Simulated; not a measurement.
# NSnCa3, PBEsol: a self-consistent calculation at fixed positions

Program: an electronic-structure code (development build), plane waves with its own PAW datasets. The cell is a known structure type with other elements put in, then strained and with its atoms displaced. It was generated, and needn't be a real material.

## Input

Lengths are in Å, energies in eV and positions fractional. Keys for the starting density, mixing and convergence are left out.

```yaml
crystal:
  lattice:
    - [4.671287, 0.157795, -0.138837]
    - [0.157795, 4.891421, -0.13815]
    - [-0.138837, -0.13815, 4.847872]
  atoms:
    - { symbol: "N", position: [0.501554, 0.503479, 0.499896] }
    - { symbol: Sn, position: [0.988098, 0.993882, 0.013661] }
    - { symbol: Ca, position: [0.998987, 0.504017, 0.490915] }
    - { symbol: Ca, position: [0.500597, 0.009871, 0.487145] }
    - { symbol: Ca, position: [0.496151, 0.498543, 0.010693] }
kpoints:
  mp_grid: { grid: [4, 4, 4], shift: [0.0, 0.0, 0.5] }
magnetization:
  spin_polarized: false
scf:
  occupations: { method: fermi_dirac }
  lower_state_search: "off"
hamiltonian:
  pseudopotentials: { kind: paw }
  xc: pbesol
basis:
  ecutwfc: 420
```

## Result

- Free energy: -11713.6482 eV per cell, -2342.7296 eV per atom (its zero depends on the PAW datasets)
- Energy extrapolated to zero smearing: -11713.6006 eV per cell
- Valence electrons: 49
- k-points at the start of the run: 32
- Spin: not polarised

Electrons near each atom are the smooth valence density's integral over a sphere (radii in Å: N 1.02, Sn 1.40, Ca 1.40). The spheres may overlap, only waves up to 11 Å⁻¹ are summed, and the values aren't ionic charges.

| Atom | Electrons |
|---|---|
| N 1 | 4.75 |
| Sn 2 | 12.33 |
| Ca 3 | 8.65 |
| Ca 4 | 8.57 |
| Ca 5 | 8.59 |

Long-wave Fourier components of the smooth valence density, as its integral over the cell times exp(-iG·r), in electrons:

| h k l | d, Å | Re | Im |
|---|---|---|---|
| 0 1 0 | 4.878 | -1.07 | 0.18 |
| 0 0 1 | 4.836 | -1.07 | -2.54 |
| 1 0 0 | 4.658 | -1.06 | 0.77 |
| 0 1 -1 | 3.531 | 7.01 | 0.96 |
| 1 1 0 | 3.481 | 6.88 | 1.66 |
| 1 0 -1 | 3.452 | 6.77 | 0.64 |
| 0 1 1 | 3.345 | 6.68 | -0.07 |
| 1 -1 0 | 3.267 | 6.53 | -0.09 |
| 1 0 1 | 3.266 | 6.52 | 0.20 |
| 1 1 -1 | 2.939 | 20.8 | 1.01 |
| 1 1 1 | 2.724 | 19.7 | 0.40 |
| 1 -1 -1 | 2.711 | 19.5 | 1.04 |
| 1 -1 1 | 2.703 | 19.5 | 0.49 |
| 0 2 0 | 2.439 | 23.2 | -0.33 |

This state isn't known to be the ground state.
